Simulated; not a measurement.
# Se4Mo2, a composed functional: a self-consistent calculation at fixed positions

Program: an electronic-structure code (development build), plane waves with its own PAW datasets. The cell matches entry 2310945 of the Crystallography Open Database, at 1.007 times its volume per atom.

## Input

Lengths are in Å, energies in eV and positions fractional. Keys for the starting density, mixing and convergence are left out.

```yaml
crystal:
  lattice:
    - [1.647585, 2.8537, 0.0]
    - [-1.647585, 2.8537, 0.0]
    - [0.0, 0.0, 12.928132]
  atoms:
    - { symbol: Se, position: [0.3333, 0.3334, 0.625] }
    - { symbol: Se, position: [0.6666, 0.6667, 0.125] }
    - { symbol: Se, position: [0.3333, 0.3334, 0.875] }
    - { symbol: Se, position: [0.6667, 0.6667, 0.375] }
    - { symbol: Mo, position: [0.3333, 0.3334, 0.25] }
    - { symbol: Mo, position: [0.6666, 0.6667, 0.75] }
kpoints:
  mp_grid: { grid: [4, 4, 1], shift: [0, 0, 0] }
magnetization:
  spin_polarized: false
scf:
  occupations: { method: gaussian, width: 0.0338 }
hamiltonian:
  pseudopotentials: { kind: paw }
  xc:
    exchange: pbe
    correlation: pbe
    exx: { coeff: 0.186, omega: 0.241 }
basis:
  ecutwfc: 420
```

## Result

The hybrid ran on the mesh above. Its free energy and density were then corrected to a 6×6×2 mesh, by adding the change that a PBE run showed between the two meshes.

- Free energy: -31799.6594 eV per cell, -5299.9432 eV per atom (its zero depends on the PAW datasets)
- Valence electrons: 92
- k-points at the start of the run: 10
- Spin: not polarised

Electrons near each atom are the smooth valence density's integral over a sphere (radii in Å: Se 1.40, Mo 1.40). The spheres may overlap, only waves up to 11 Å⁻¹ are summed, and the values aren't ionic charges.

| Atom | Electrons |
|---|---|
| Se 1 | 15.25 |
| Se 2 | 15.25 |
| Se 3 | 15.25 |
| Se 4 | 15.25 |
| Mo 5 | 12.91 |
| Mo 6 | 12.91 |

Long-wave Fourier components of the smooth valence density, as its integral over the cell times exp(-iG·r), in electrons:

| h k l | d, Å | Re | Im |
|---|---|---|---|
| 0 0 2 | 6.464 | -24.2 | 0.00 |
| 0 0 4 | 3.232 | -28.9 | 0.00 |
| 0 1 0 | 2.854 | -28.4 | 0.01 |
| 1 0 0 | 2.854 | -28.4 | -0.01 |
| 1 1 0 | 2.854 | -28.4 | 0.00 |
| 0 1 1 | 2.787 | 13.1 | 0.00 |
| 0 1 -1 | 2.787 | -13.1 | 0.00 |
| 1 0 1 | 2.787 | 13.1 | 0.00 |
| 1 0 -1 | 2.787 | -13.1 | 0.00 |
| 1 1 1 | 2.787 | -13.1 | 0.00 |
| 1 1 -1 | 2.787 | 13.1 | -0.01 |
| 0 1 2 | 2.611 | 6.48 | 0.00 |
| 0 1 -2 | 2.611 | 6.47 | 0.00 |
| 1 0 2 | 2.611 | 6.47 | 0.01 |

This state isn't known to be the ground state.
